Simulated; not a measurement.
# Sc2O4Ag2, B3LYP: a self-consistent calculation at fixed positions

Program: an electronic-structure code (development build), plane waves with its own PAW datasets. The cell is a known structure type with other elements put in, at an estimated volume. It was generated, and needn't be a real material.

## Input

Lengths are in Å, energies in eV and positions fractional. Keys for the starting density, mixing and convergence are left out.

```yaml
crystal:
  lattice:
    - [1.664672, 2.883294, 0.0]
    - [-1.664672, 2.883294, 0.0]
    - [0.0, 0.0, 11.693488]
  atoms:
    - { symbol: Sc, position: [0.0, 0.0, 0.0] }
    - { symbol: Sc, position: [0.0, 0.0, 0.5] }
    - { symbol: O, position: [0.3333, 0.3334, 0.0894] }
    - { symbol: O, position: [0.6666, 0.6667, 0.5894] }
    - { symbol: O, position: [0.3333, 0.3334, 0.4106] }
    - { symbol: O, position: [0.6667, 0.6667, 0.9106] }
    - { symbol: Ag, position: [0.3333, 0.3334, 0.25] }
    - { symbol: Ag, position: [0.6666, 0.6667, 0.75] }
kpoints:
  mp_grid: { grid: [4, 4, 1], shift: [0, 0, 0] }
magnetization:
  spin_polarized: false
scf:
  occupations: { method: fermi_dirac, width: 0.0748 }
hamiltonian:
  pseudopotentials: { kind: paw }
  xc: b3lyp
basis:
  ecutwfc: 420
```

## Result

The hybrid ran on the mesh above. Its free energy and density were then corrected to a 6×6×2 mesh, by adding the change that a BLYP run showed between the two meshes.

- Free energy: -21776.9274 eV per cell, -2722.1159 eV per atom (its zero depends on the PAW datasets)
- Valence electrons: 84
- k-points at the start of the run: 10
- Spin: not polarised

Electrons near each atom are the smooth valence density's integral over a sphere (radii in Å: Sc 1.40, O 0.95, Ag 1.40). The spheres may overlap, only waves up to 11 Å⁻¹ are summed, and the values aren't ionic charges.

| Atom | Electrons |
|---|---|
| Sc 1 | 9.67 |
| Sc 2 | 9.67 |
| O 3 | 5.82 |
| O 4 | 5.82 |
| O 5 | 5.82 |
| O 6 | 5.82 |
| Ag 7 | 18.64 |
| Ag 8 | 18.64 |

Long-wave Fourier components of the smooth valence density, as the integral over the cell of the density times exp(-iG·r), in electrons:

| h k l | d, Å | Re | Im |
|---|---|---|---|
| 0 0 2 | 5.847 | -5.80 | 0.00 |
| 0 0 4 | 2.923 | 26.2 | 0.00 |
| 1 0 0 | 2.883 | -9.10 | -0.01 |
| 0 1 0 | 2.883 | -9.11 | 0.01 |
| 1 1 0 | 2.883 | -9.10 | 0.00 |
| 0 1 1 | 2.800 | -28.7 | 0.01 |
| 0 1 -1 | 2.800 | 28.7 | -0.01 |
| 1 0 1 | 2.800 | -28.7 | -0.01 |
| 1 0 -1 | 2.800 | 28.7 | 0.01 |
| 1 1 1 | 2.799 | 28.7 | 0.00 |
| 1 1 -1 | 2.799 | -28.7 | 0.00 |
| 1 0 2 | 2.586 | 18.5 | 0.00 |
| 1 0 -2 | 2.586 | 18.5 | 0.00 |
| 0 1 2 | 2.586 | 18.5 | 0.00 |

This state isn't known to be the ground state.
